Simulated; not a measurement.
# Be8O9, r2SCAN: a self-consistent calculation at fixed positions

Program: an electronic-structure code (development build), plane waves with its own PAW datasets. The cell is a slab in vacuum. It was generated, and needn't be a real material.

## Input

Lengths are in Å, energies in eV and positions fractional. Keys for the starting density, mixing and convergence are left out.

```yaml
crystal:
  lattice:
    - [8.06517851, 0.0, 0.0]
    - [-4.03258925, 6.98464948, 0.0]
    - [0.0, 0.0, 12.0]
  atoms:
    - { symbol: Be, position: [0.0, 0.333333333, 0.5] }
    - { symbol: Be, position: [0.0, 0.666666667, 0.5] }
    - { symbol: Be, position: [0.333333333, 0.0, 0.5] }
    - { symbol: Be, position: [0.333333333, 0.333333333, 0.5] }
    - { symbol: Be, position: [0.333333333, 0.666666667, 0.5] }
    - { symbol: Be, position: [0.666666667, 0.0, 0.5] }
    - { symbol: Be, position: [0.666666667, 0.333333333, 0.5] }
    - { symbol: Be, position: [0.666666667, 0.666666667, 0.5] }
    - { symbol: O, position: [0.111709943, 0.223419886, 0.5], spin: 0.3333 }
    - { symbol: O, position: [0.111111111, 0.555555556, 0.5] }
    - { symbol: O, position: [0.111709943, 0.888290057, 0.5], spin: 0.3333 }
    - { symbol: O, position: [0.444444444, 0.222222222, 0.5] }
    - { symbol: O, position: [0.444444444, 0.555555556, 0.5] }
    - { symbol: O, position: [0.444444444, 0.888888889, 0.5] }
    - { symbol: O, position: [0.777777778, 0.222222222, 0.5] }
    - { symbol: O, position: [0.777777778, 0.555555556, 0.5] }
    - { symbol: O, position: [0.776580114, 0.888290057, 0.5], spin: 0.3333 }
kpoints:
  mp_grid: { grid: [3, 3, 1], shift: [0.0, 0.0, 0.0] }
magnetization:
  spin_polarized: true
scf:
  occupations: { method: fermi_dirac, width: 0.0138 }
hamiltonian:
  pseudopotentials: { kind: paw }
  xc: r2scan
basis:
  ecutwfc: 500
total_charge: -1
```

## Result

- Free energy: -5883.6632 eV per cell, -346.0978 eV per atom (its zero depends on the PAW datasets)
- Energy extrapolated to zero smearing: -5883.6610 eV per cell
- Valence electrons: 71
- k-points at the start of the run: 3
- Spin: collinear
- Total spin moment of the cell: about 1.0 μB

Electrons near each atom are the smooth valence density's integral over a sphere (radii in Å: Be 1.31, O 0.95). The spheres may overlap, only waves up to 11 Å⁻¹ are summed, and the values aren't ionic charges. The spin moments are the program's own, from other spheres that don't overlap.

| Atom | Electrons | Spin moment, μB |
|---|---|---|
| Be 1 | 4.61 | 0.00 |
| Be 2 | 4.61 | 0.00 |
| Be 3 | 4.61 | 0.00 |
| Be 4 | 4.61 | 0.00 |
| Be 5 | 4.59 | 0.00 |
| Be 6 | 4.61 | 0.00 |
| Be 7 | 4.62 | 0.00 |
| Be 8 | 4.61 | 0.00 |
| O 9 | 5.73 | 0.24 |
| O 10 | 5.94 | 0.02 |
| O 11 | 5.73 | 0.24 |
| O 12 | 5.95 | 0.00 |
| O 13 | 5.94 | 0.02 |
| O 14 | 5.94 | 0.02 |
| O 15 | 5.95 | 0.00 |
| O 16 | 5.95 | 0.00 |
| O 17 | 5.73 | 0.24 |

Long-wave Fourier components of the smooth valence density, as its integral over the cell times exp(-iG·r), in electrons:

| h k l | d, Å | Re | Im |
|---|---|---|---|
| 0 0 1 | 12.000 | -68.8 | 0.00 |
| 0 1 0 | 6.985 | -1.27 | 0.04 |
| 1 0 0 | 6.985 | -1.27 | -0.04 |
| 1 -1 0 | 6.985 | -1.27 | 0.04 |
| 0 1 1 | 6.037 | 1.23 | -0.03 |
| 0 1 -1 | 6.037 | 1.23 | -0.03 |
| 1 0 1 | 6.037 | 1.23 | 0.03 |
| 1 0 -1 | 6.037 | 1.23 | 0.03 |
| 1 -1 1 | 6.037 | 1.23 | -0.03 |
| 1 -1 -1 | 6.037 | 1.23 | -0.03 |
| 0 0 2 | 6.000 | 62.6 | 0.00 |
| 0 1 2 | 4.551 | -1.10 | 0.02 |
| 0 1 -2 | 4.551 | -1.10 | 0.02 |
| 1 0 2 | 4.551 | -1.10 | -0.02 |

This state isn't known to be the ground state.
